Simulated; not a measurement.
# Ag8Te4, PBE: a self-consistent calculation at fixed positions

Program: an electronic-structure code (development build), plane waves with its own PAW datasets. The cell is a slab in vacuum. It was generated, and needn't be a real material.

## Input

Lengths are in Å, energies in eV and positions fractional. Keys for the starting density, mixing and convergence are left out.

```yaml
crystal:
  lattice:
    - [8.155236, 0.0, 0.0]
    - [-0.104619, 4.653168, 0.0]
    - [0.0, 0.0, 18.097968]
  atoms:
    - { symbol: Ag, position: [0.020776, 0.112153, 0.40633] }
    - { symbol: Ag, position: [0.814628, 0.647524, 0.323301] }
    - { symbol: Ag, position: [0.523514, 0.8963, 0.10369] }
    - { symbol: Ag, position: [0.695793, 0.358502, 0.185813] }
    - { symbol: Ag, position: [0.868032, 0.842763, 0.106287] }
    - { symbol: Ag, position: [0.374972, 0.314214, 0.180794] }
    - { symbol: Ag, position: [0.634314, 0.157478, 0.400526] }
    - { symbol: Ag, position: [0.218724, 0.679993, 0.312814] }
    - { symbol: Te, position: [0.031768, 0.153656, 0.230157] }
    - { symbol: Te, position: [0.16732, 0.634031, 0.054404] }
    - { symbol: Te, position: [0.523474, 0.806906, 0.263493] }
    - { symbol: Te, position: [0.715053, 0.333002, 0.034081] }
kpoints:
  mp_grid: { grid: [3, 4, 1], shift: [0.5, 0.0, 0.0] }
magnetization:
  spin_polarized: false
scf:
  occupations: { method: fermi_dirac, width: 0.0308 }
  lower_state_search: "off"
hamiltonian:
  pseudopotentials: { kind: paw }
  xc: pbe
basis:
  ecutwfc: 420
```

## Result

- Free energy: -88640.0385 eV per cell, -7386.6699 eV per atom (its zero depends on the PAW datasets)
- Energy extrapolated to zero smearing: -88640.0183 eV per cell
- Valence electrons: 216
- k-points at the start of the run: 7
- Spin: not polarised

Electrons near each atom are the smooth valence density's integral over a sphere (radii in Å: Ag 1.40, Te 1.40). The spheres may overlap, only waves up to 11 Å⁻¹ are summed, and the values aren't ionic charges.

| Atom | Electrons |
|---|---|
| Ag 1 | 17.81 |
| Ag 2 | 17.90 |
| Ag 3 | 17.99 |
| Ag 4 | 18.07 |
| Ag 5 | 17.99 |
| Ag 6 | 17.99 |
| Ag 7 | 17.81 |
| Ag 8 | 17.91 |
| Te 9 | 13.95 |
| Te 10 | 13.91 |
| Te 11 | 14.10 |
| Te 12 | 14.02 |

Long-wave Fourier components of the smooth valence density, as the integral over the cell of the density times exp(-iG·r), in electrons:

| h k l | d, Å | Re | Im |
|---|---|---|---|
| 0 0 1 | 18.098 | 29.4 | -153 |
| 0 0 2 | 9.049 | -30.2 | -17.5 |
| 1 0 0 | 8.153 | -3.77 | 30.7 |
| 1 0 1 | 7.434 | 1.76 | 11.6 |
| 1 0 -1 | 7.434 | -31.5 | -0.56 |
| 1 0 2 | 6.057 | 12.7 | 31.5 |
| 1 0 -2 | 6.057 | 6.01 | -12.9 |
| 0 0 3 | 6.033 | 11.7 | -37.8 |
| 1 0 3 | 4.849 | 41.4 | -7.77 |
| 1 0 -3 | 4.849 | -2.05 | 7.04 |
| 0 1 0 | 4.653 | 6.51 | -0.63 |
| 0 0 4 | 4.524 | -25.8 | -14.0 |
| 0 1 1 | 4.507 | -10.3 | 8.38 |
| 0 1 -1 | 4.507 | -16.0 | 13.4 |

This state isn't known to be the ground state.
